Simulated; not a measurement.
# Ti2O4, PBE: a self-consistent calculation at fixed positions

Program: an electronic-structure code (development build), plane waves with its own PAW datasets. The cell is strained, with displaced atoms. It was generated, and needn't be a real material.

## Input

Lengths are in Å, energies in eV and positions fractional. Keys for the starting density, mixing and convergence are left out.

```yaml
crystal:
  lattice:
    - [4.656878, -0.023784, -0.004092]
    - [-0.023784, 4.48617, 0.007358]
    - [-0.002643, 0.004753, 3.046773]
  atoms:
    - { symbol: Ti, position: [0.963695, 0.010898, 0.00474] }
    - { symbol: Ti, position: [0.506094, 0.474301, 0.501656] }
    - { symbol: O, position: [0.285644, 0.294506, 0.013125] }
    - { symbol: O, position: [0.197404, 0.779277, 0.456963] }
    - { symbol: O, position: [0.68473, 0.724008, 0.967708] }
    - { symbol: O, position: [0.785697, 0.207266, 0.500093] }
kpoints:
  mp_grid: { grid: [4, 4, 6], shift: [0.5, 0.0, 0.5] }
magnetization:
  spin_polarized: false
scf:
  occupations: { method: fermi_dirac }
  lower_state_search: "off"
hamiltonian:
  pseudopotentials: { kind: paw }
  xc: pbe
basis:
  ecutwfc: 420
```

## Result

- Free energy: -7276.3568 eV per cell, -1212.7261 eV per atom (its zero depends on the PAW datasets)
- Energy extrapolated to zero smearing: -7276.3567 eV per cell
- Valence electrons: 48
- k-points at the start of the run: 48
- Spin: not polarised

Electrons near each atom are the smooth valence density's integral over a sphere (radii in Å: Ti 1.40, O 0.95). The spheres may overlap, only waves up to 11 Å⁻¹ are summed, and the values aren't ionic charges.

| Atom | Electrons |
|---|---|
| Ti 1 | 11.88 |
| Ti 2 | 11.92 |
| O 3 | 5.73 |
| O 4 | 5.64 |
| O 5 | 5.76 |
| O 6 | 5.85 |

Long-wave Fourier components of the smooth valence density, as its integral over the cell times exp(-iG·r), in electrons:

| h k l | d, Å | Re | Im |
|---|---|---|---|
| 1 0 0 | 4.657 | -0.62 | 2.19 |
| 0 1 0 | 4.486 | 0.15 | -1.76 |
| 1 -1 0 | 3.248 | 15.6 | 2.00 |
| 1 1 0 | 3.214 | 16.0 | 2.75 |
| 0 0 1 | 3.047 | 0.06 | -0.82 |
| 1 0 -1 | 2.552 | 9.78 | 1.45 |
| 1 0 1 | 2.547 | 5.67 | -0.26 |
| 0 1 1 | 2.524 | 8.74 | 0.22 |
| 0 1 -1 | 2.517 | 8.85 | 1.21 |
| 2 0 0 | 2.328 | -1.11 | 0.37 |
| 0 2 0 | 2.243 | -1.87 | 1.19 |
| 1 -1 -1 | 2.226 | 13.3 | 2.58 |
| 1 -1 1 | 2.218 | 12.1 | 4.77 |
| 1 1 1 | 2.212 | -12.0 | -1.96 |

This state isn't known to be the ground state.
